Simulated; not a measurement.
# Er2Pt10, PBE: a self-consistent calculation at fixed positions

Program: an electronic-structure code (development build), plane waves with its own PAW datasets. The cell is a known structure type with other elements put in, at an estimated volume. It was generated, and needn't be a real material.

## Input

Lengths are in Å, energies in eV and positions fractional. Keys for the starting density, mixing and convergence are left out.

```yaml
crystal:
  lattice:
    - [2.61435534, 4.52819526, 0.0]
    - [-5.22871068, 9.05639051, 0.0]
    - [0.0, 0.0, 4.40835559]
  atoms:
    - { symbol: Er, position: [0.0, 0.0, 0.0] }
    - { symbol: Er, position: [0.0, 0.5, 0.0] }
    - { symbol: Pt, position: [0.3333, 0.1667, 0.0] }
    - { symbol: Pt, position: [0.3333, 0.6667, 0.0] }
    - { symbol: Pt, position: [0.6666, 0.33335, 0.0] }
    - { symbol: Pt, position: [0.6666, 0.83335, 0.0] }
    - { symbol: Pt, position: [0.5, 0.25, 0.5] }
    - { symbol: Pt, position: [0.5, 0.75, 0.5] }
    - { symbol: Pt, position: [0.5, 0.0, 0.5] }
    - { symbol: Pt, position: [0.5, 0.5, 0.5] }
    - { symbol: Pt, position: [0.0, 0.25, 0.5] }
    - { symbol: Pt, position: [0.0, 0.75, 0.5] }
kpoints:
  mp_grid: { grid: [4, 2, 4], shift: [0.0, 0.5, 0.5] }
magnetization:
  spin_polarized: true
scf:
  occupations: { method: fermi_dirac }
hamiltonian:
  pseudopotentials: { kind: paw }
  xc: pbe
basis:
  ecutwfc: 420
```

## Result

- Free energy: -149411.9577 eV per cell, -12450.9965 eV per atom (its zero depends on the PAW datasets)
- Energy extrapolated to zero smearing: -149411.7231 eV per cell
- Valence electrons: 224
- k-points at the start of the run: 16 (the crystal's symmetry wasn't imposed)
- Spin: collinear

Electrons near each atom are the smooth valence density's integral over a sphere (radii in Å: Er 1.40, Pt 1.40). The spheres may overlap, only waves up to 11 Å⁻¹ are summed, and the values aren't ionic charges. The spin moments are the program's own, from other spheres that don't overlap.

| Atom | Electrons | Spin moment, μB |
|---|---|---|
| Er 1 | 19.86 | 2.59 |
| Er 2 | 19.86 | 2.59 |
| Pt 3 | 17.18 | 0.01 |
| Pt 4 | 17.18 | 0.01 |
| Pt 5 | 17.18 | 0.01 |
| Pt 6 | 17.18 | 0.01 |
| Pt 7 | 17.26 | 0.00 |
| Pt 8 | 17.26 | 0.00 |
| Pt 9 | 17.25 | -0.01 |
| Pt 10 | 17.25 | -0.01 |
| Pt 11 | 17.26 | 0.00 |
| Pt 12 | 17.26 | 0.00 |

Long-wave Fourier components of the smooth valence density, as its integral over the cell times exp(-iG·r), in electrons:

| h k l | d, Å | Re | Im |
|---|---|---|---|
| 1 0 0 | 4.528 | -21.5 | -0.01 |
| 0 2 0 | 4.528 | -21.5 | 0.01 |
| 1 2 0 | 4.528 | -21.5 | 0.00 |
| 0 0 1 | 4.408 | 7.28 | 0.00 |
| 1 0 1 | 3.159 | 29.8 | -0.01 |
| 1 0 -1 | 3.159 | 29.8 | -0.01 |
| 0 2 1 | 3.159 | 29.8 | 0.01 |
| 0 2 -1 | 3.159 | 29.8 | 0.01 |
| 1 2 1 | 3.159 | 29.8 | 0.00 |
| 1 2 -1 | 3.159 | 29.8 | 0.00 |
| 1 -2 0 | 2.614 | 44.5 | 0.02 |
| 2 2 0 | 2.614 | 44.6 | 0.01 |
| 1 4 0 | 2.614 | 44.5 | -0.01 |
| 2 0 0 | 2.264 | 54.0 | -0.01 |

This state isn't known to be the ground state. An open f shell has many self-consistent states, and a run often ends in a higher one.
